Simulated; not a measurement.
# Co2O2, PBE: a self-consistent calculation at fixed positions

Program: an electronic-structure code (development build), plane waves with its own PAW datasets. The cell is a known structure type with other elements put in, at an estimated volume. It was generated, and needn't be a real material.

## Input

Lengths are in Å, energies in eV and positions fractional. Keys for the starting density, mixing and convergence are left out.

```yaml
crystal:
  lattice:
    - [3.130713, 0.0, 0.0]
    - [-1.565356, 2.711277, 0.0]
    - [0.0, 0.0, 5.016559]
  atoms:
    - { symbol: Co, position: [0.33333, 0.66667, 0.0], spin: 3, spin_axis: [1.0, 0.0, 0.0] }
    - { symbol: Co, position: [0.66666, 0.33333, 0.5], spin: 3, spin_axis: [-0.5, 0.86602, 0.0] }
    - { symbol: O, position: [0.33333, 0.66667, 0.345] }
    - { symbol: O, position: [0.66666, 0.33333, 0.845] }
kpoints:
  mp_grid: { grid: [7, 7, 4], shift: [0.0, 0.0, 0.0] }
magnetization:
  noncollinear: true
  spin_orbit: false
scf:
  occupations: { method: fermi_dirac, width: 0.0347 }
hamiltonian:
  pseudopotentials: { kind: paw }
  xc: pbe
basis:
  ecutwfc: 420
```

## Result

- Free energy: -11384.5160 eV per cell, -2846.1290 eV per atom (its zero depends on the PAW datasets)
- Energy extrapolated to zero smearing: -11384.5136 eV per cell
- Valence electrons: 46
- k-points at the start of the run: 24
- Spin: spinor wavefunctions
- Total spin moment of the cell: about (0.0, 0.0, 0.0) μB

Electrons near each atom are the smooth valence density's integral over a sphere (radii in Å: Co 1.39, O 0.95). The spheres may overlap, only waves up to 11 Å⁻¹ are summed, and the values aren't ionic charges. The spin moments are the program's own, under a smooth weight round each atom that overlaps its neighbours', so an atom can show some of a neighbour's spin and they needn't add up to the total.

| Atom | Electrons | Spin moment (x, y, z), μB |
|---|---|---|
| Co 1 | 17.49 | 1.74, -1.01, 0.00 |
| Co 2 | 17.49 | -1.74, 1.00, 0.00 |
| O 3 | 5.79 | -0.12, 0.07, 0.00 |
| O 4 | 5.79 | 0.12, -0.07, 0.00 |

Long-wave Fourier components of the smooth valence density, as its integral over the cell times exp(-iG·r), in electrons:

| h k l | d, Å | Re | Im |
|---|---|---|---|
| 1 0 0 | 2.711 | -16.0 | 0.00 |
| 0 1 0 | 2.711 | -16.0 | 0.00 |
| 1 -1 0 | 2.711 | -16.0 | 0.00 |
| 0 0 2 | 2.508 | 19.9 | 7.27 |
| 0 1 1 | 2.385 | 5.33 | 15.4 |
| 0 1 -1 | 2.385 | -5.33 | 15.4 |
| 1 0 1 | 2.385 | -5.33 | -15.4 |
| 1 0 -1 | 2.385 | 5.33 | -15.4 |
| 1 -1 1 | 2.385 | 5.33 | 15.4 |
| 1 -1 -1 | 2.385 | -5.33 | 15.4 |
| 0 1 2 | 1.841 | -7.99 | -2.41 |
| 0 1 -2 | 1.841 | -7.99 | 2.41 |
| 1 0 2 | 1.841 | -7.99 | -2.41 |
| 1 0 -2 | 1.841 | -7.99 | 2.41 |

This state isn't known to be the ground state.
